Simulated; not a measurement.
# Sb2Mg3, PBE: a self-consistent calculation at fixed positions

Program: an electronic-structure code (development build), plane waves with its own PAW datasets. The cell is a known structure type with other elements put in, at an estimated volume. It was generated, and needn't be a real material.

## Input

Lengths are in Å, energies in eV and positions fractional. Keys for the starting density, mixing and convergence are left out.

```yaml
crystal:
  lattice:
    - [3.723645, 0.0, 0.0]
    - [-1.861823, 3.224773, 0.0]
    - [-1.861823, 1.074924, 8.74984]
  atoms:
    - { symbol: Sb, position: [0.6, 0.4, 0.8] }
    - { symbol: Sb, position: [0.4, 0.6, 0.2] }
    - { symbol: Mg, position: [0.789, 0.211, 0.367] }
    - { symbol: Mg, position: [0.211, 0.789, 0.633] }
    - { symbol: Mg, position: [0.0, 0.0, 0.0] }
kpoints:
  mp_grid: { grid: [6, 6, 2], shift: [0.5, 0.5, 0.5] }
magnetization:
  spin_polarized: false
scf:
  occupations: { method: fermi_dirac }
  lower_state_search: "off"
hamiltonian:
  pseudopotentials: { kind: paw }
  xc: pbe
basis:
  ecutwfc: 420
```

## Result

- Free energy: -18739.0536 eV per cell, -3747.8107 eV per atom (its zero depends on the PAW datasets)
- Energy extrapolated to zero smearing: -18739.0063 eV per cell
- Valence electrons: 60
- k-points at the start of the run: 21
- Spin: not polarised

Electrons near each atom are the smooth valence density's integral over a sphere (radii in Å: Sb 1.40, Mg 1.40). The spheres may overlap, only waves up to 11 Å⁻¹ are summed, and the values aren't ionic charges.

| Atom | Electrons |
|---|---|
| Sb 1 | 13.42 |
| Sb 2 | 13.42 |
| Mg 3 | 9.20 |
| Mg 4 | 9.20 |
| Mg 5 | 9.17 |

Long-wave Fourier components of the smooth valence density, as its integral over the cell times exp(-iG·r), in electrons:

| h k l | d, Å | Re | Im |
|---|---|---|---|
| 0 0 1 | 8.750 | 5.41 | 0.00 |
| 0 0 2 | 4.375 | -12.1 | 0.00 |
| 0 1 0 | 3.201 | -4.40 | 0.00 |
| 1 0 0 | 3.201 | -4.40 | 0.00 |
| 1 -1 -1 | 3.201 | -4.42 | 0.00 |
| 1 0 -1 | 3.132 | 0.19 | 0.00 |
| 1 -1 0 | 3.132 | 0.20 | 0.00 |
| 0 1 1 | 3.132 | 0.19 | 0.00 |
| 0 0 3 | 2.917 | 4.23 | 0.00 |
| 0 1 -1 | 2.894 | 0.80 | 0.00 |
| 1 0 1 | 2.894 | 0.80 | 0.00 |
| 1 -1 -2 | 2.894 | 0.78 | 0.00 |
| 0 1 2 | 2.748 | 36.0 | 0.00 |
| 1 0 -2 | 2.748 | 36.0 | 0.00 |

This state isn't known to be the ground state.
